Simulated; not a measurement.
# NaBr, PBE: a self-consistent calculation at fixed positions

Program: an electronic-structure code (development build), plane waves with its own PAW datasets. The cell is strained, with displaced atoms. It was generated, and needn't be a real material.

## Input

Lengths are in Å, energies in eV and positions fractional. Keys for the starting density, mixing and convergence are left out.

```yaml
crystal:
  lattice:
    - [-0.002246, 3.010927, 2.975694]
    - [3.057659, 0.019527, 2.953921]
    - [3.026264, 2.957759, 0.050922]
  atoms:
    - { symbol: Na, position: [0.032307, 0.940812, 0.977937] }
    - { symbol: Br, position: [0.451469, 0.498051, 0.487449] }
kpoints:
  mp_grid: { grid: [5, 5, 5], shift: [0.0, 0.0, 0.5] }
magnetization:
  spin_polarized: false
scf:
  occupations: { method: fermi_dirac }
  lower_state_search: "off"
hamiltonian:
  pseudopotentials: { kind: paw }
  xc: pbe
basis:
  ecutwfc: 420
```

## Result

- Free energy: -4272.7046 eV per cell, -2136.3523 eV per atom (its zero depends on the PAW datasets)
- Energy extrapolated to zero smearing: -4272.7046 eV per cell
- Valence electrons: 16
- k-points at the start of the run: 63
- Spin: not polarised

Electrons near each atom are the smooth valence density's integral over a sphere (radii in Å: Na 1.40, Br 1.40). The spheres may overlap, only waves up to 11 Å⁻¹ are summed, and the values aren't ionic charges.

| Atom | Electrons |
|---|---|
| Na 1 | 8.25 |
| Br 2 | 6.13 |

Long-wave Fourier components of the smooth valence density, as the integral over the cell of the density times exp(-iG·r), in electrons:

| h k l | d, Å | Re | Im |
|---|---|---|---|
| 1 0 0 | 3.477 | 3.35 | -2.55 |
| 1 1 1 | 3.474 | 3.28 | 0.69 |
| 0 1 0 | 3.441 | 2.87 | 2.51 |
| 0 0 1 | 3.394 | 3.34 | 0.68 |
| 0 1 1 | 3.043 | 8.79 | 3.54 |
| 1 0 1 | 2.974 | 9.24 | 0.64 |
| 1 1 0 | 2.939 | 9.13 | 1.97 |
| 1 -1 0 | 2.139 | 5.69 | -2.74 |
| 1 2 1 | 2.124 | 5.26 | 3.90 |
| 2 1 1 | 2.116 | 6.28 | 1.22 |
| 1 1 2 | 2.115 | 5.89 | 2.85 |
| 1 0 -1 | 2.103 | 6.15 | -1.64 |
| 0 1 -1 | 2.065 | 6.19 | 1.20 |
| 0 2 1 | 1.832 | 2.77 | 3.80 |

This state isn't known to be the ground state.
